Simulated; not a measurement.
# Ga4Au6, r2SCAN: a self-consistent calculation at fixed positions

Program: an electronic-structure code (development build), plane waves with its own PAW datasets. The cell is a known structure type with other elements put in, then strained and with its atoms displaced. It was generated, and needn't be a real material.

## Input

Lengths are in Å, energies in eV and positions fractional. Keys for the starting density, mixing and convergence are left out.

```yaml
crystal:
  lattice:
    - [0.012942, 3.602373, -0.001776]
    - [6.940364, -1.775162, 0.19596]
    - [1.396756, 0.009199, -6.537319]
  atoms:
    - { symbol: Ga, position: [0.109361, 0.203141, 0.19252] }
    - { symbol: Ga, position: [0.911055, 0.816909, 0.793801] }
    - { symbol: Ga, position: [0.659136, 0.329887, 0.677658] }
    - { symbol: Ga, position: [0.373154, 0.672522, 0.315429] }
    - { symbol: Au, position: [0.144281, 0.337288, 0.88499] }
    - { symbol: Au, position: [0.849591, 0.665881, 0.114713] }
    - { symbol: Au, position: [0.120405, 0.333434, 0.442644] }
    - { symbol: Au, position: [0.796464, 0.672181, 0.557243] }
    - { symbol: Au, position: [0.476506, 0.995696, 0.735155] }
    - { symbol: Au, position: [0.478292, 0.016338, 0.249107] }
kpoints:
  mp_grid: { grid: [5, 3, 3], shift: [0.0, 0.5, 0.5] }
magnetization:
  spin_polarized: false
scf:
  occupations: { method: fermi_dirac }
  lower_state_search: "off"
hamiltonian:
  pseudopotentials: { kind: paw }
  xc: r2scan
basis:
  ecutwfc: 500
```

## Result

- Free energy: -94130.5022 eV per cell, -9413.0502 eV per atom (its zero depends on the PAW datasets)
- Energy extrapolated to zero smearing: -94130.4593 eV per cell
- Valence electrons: 166
- k-points at the start of the run: 23
- Spin: not polarised

Electrons near each atom are the smooth valence density's integral over a sphere (radii in Å: Ga 1.40, Au 1.40). The spheres may overlap, only waves up to 11 Å⁻¹ are summed, and the values aren't ionic charges.

| Atom | Electrons |
|---|---|
| Ga 1 | 14.15 |
| Ga 2 | 14.02 |
| Ga 3 | 13.38 |
| Ga 4 | 13.39 |
| Au 5 | 18.39 |
| Au 6 | 18.32 |
| Au 7 | 18.51 |
| Au 8 | 18.53 |
| Au 9 | 18.36 |
| Au 10 | 18.28 |

Long-wave Fourier components of the smooth valence density, as its integral over the cell times exp(-iG·r), in electrons:

| h k l | d, Å | Re | Im |
|---|---|---|---|
| 0 1 0 | 6.834 | -2.96 | -1.27 |
| 0 0 1 | 6.574 | -10.2 | 0.04 |
| 0 1 1 | 5.236 | 11.9 | 0.49 |
| 0 1 -1 | 4.359 | 3.42 | -2.04 |
| 1 0 0 | 3.489 | 6.80 | 0.35 |
| 1 -1 0 | 3.477 | 5.06 | -0.19 |
| 0 2 0 | 3.417 | -25.6 | 0.78 |
| 0 0 2 | 3.287 | -30.4 | -4.30 |
| 0 2 1 | 3.286 | -34.3 | 1.15 |
| 0 1 2 | 3.197 | -22.1 | -2.35 |
| 1 0 1 | 3.145 | -7.52 | -3.50 |
| 1 -1 -1 | 3.132 | -11.0 | -2.50 |
| 1 0 -1 | 3.023 | 27.0 | -4.88 |
| 1 -1 1 | 3.018 | 21.1 | -2.02 |

This state isn't known to be the ground state.
